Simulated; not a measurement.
# Li2Ta2O6, LDA: a self-consistent calculation at fixed positions

Program: an electronic-structure code (development build), plane waves with its own PAW datasets. The cell is a slab in vacuum. It was generated, and needn't be a real material.

## Input

Lengths are in Å, energies in eV and positions fractional. Keys for the starting density, mixing and convergence are left out.

```yaml
crystal:
  lattice:
    - [5.148505, 0.0, 0.0]
    - [-0.007667, 5.489952, 0.0]
    - [0.0, 0.0, 19.77036439]
  atoms:
    - { symbol: Li, position: [0.632795, 0.937417, 0.43165004] }
    - { symbol: Li, position: [0.141542, 0.441515, 0.42993644] }
    - { symbol: Ta, position: [0.656874, 0.329137, 0.54023597] }
    - { symbol: Ta, position: [0.145918, 0.820251, 0.54108652] }
    - { symbol: O, position: [0.956633, 0.496809, 0.52272559] }
    - { symbol: O, position: [0.518119, 0.337356, 0.44894496] }
    - { symbol: O, position: [0.447618, 0.622275, 0.57006356] }
    - { symbol: O, position: [0.262416, 0.818328, 0.44617487] }
    - { symbol: O, position: [0.329796, 0.114245, 0.56808569] }
    - { symbol: O, position: [0.829793, 0.003932, 0.52048582] }
kpoints:
  mp_grid: { grid: [4, 4, 1], shift: [0.5, 0.0, 0.0] }
magnetization:
  spin_polarized: false
scf:
  occupations: { method: fermi_dirac }
  lower_state_search: "off"
hamiltonian:
  pseudopotentials: { kind: paw }
  xc: lda
efield:
  axis: 3
  dipole_correction: true
  amplitude: 0.245
basis:
  ecutwfc: 420
```

## Result

- Free energy: -23106.6239 eV per cell, -2310.6624 eV per atom (its zero depends on the PAW datasets)
- Energy extrapolated to zero smearing: -23106.6239 eV per cell
- Valence electrons: 68
- k-points at the start of the run: 8
- Spin: not polarised

Electrons near each atom are the smooth valence density's integral over a sphere (radii in Å: Li 1.40, Ta 1.40, O 0.95). The spheres may overlap, only waves up to 11 Å⁻¹ are summed, and the values aren't ionic charges.

| Atom | Electrons |
|---|---|
| Li 1 | 2.76 |
| Li 2 | 2.75 |
| Ta 3 | 11.78 |
| Ta 4 | 11.71 |
| O 5 | 5.81 |
| O 6 | 5.59 |
| O 7 | 5.68 |
| O 8 | 5.58 |
| O 9 | 5.66 |
| O 10 | 5.74 |

Long-wave Fourier components of the smooth valence density, as its integral over the cell times exp(-iG·r), in electrons:

| h k l | d, Å | Re | Im |
|---|---|---|---|
| 0 0 1 | 19.770 | -64.0 | 6.74 |
| 0 0 2 | 9.885 | 52.9 | -12.3 |
| 0 0 3 | 6.590 | -37.2 | 16.0 |
| 0 1 0 | 5.490 | -0.87 | 0.60 |
| 0 1 1 | 5.290 | 0.82 | -0.44 |
| 0 1 -1 | 5.290 | 0.80 | -0.54 |
| 1 0 0 | 5.149 | -5.81 | -5.23 |
| 1 0 1 | 4.982 | 4.97 | 4.09 |
| 1 0 -1 | 4.982 | 4.52 | 4.48 |
| 0 0 4 | 4.943 | 19.9 | -17.4 |
| 0 1 2 | 4.800 | -0.68 | 0.08 |
| 0 1 -2 | 4.800 | -0.62 | 0.28 |
| 1 0 2 | 4.566 | -1.97 | -1.72 |
| 1 0 -2 | 4.566 | -1.71 | -1.67 |

This state isn't known to be the ground state.
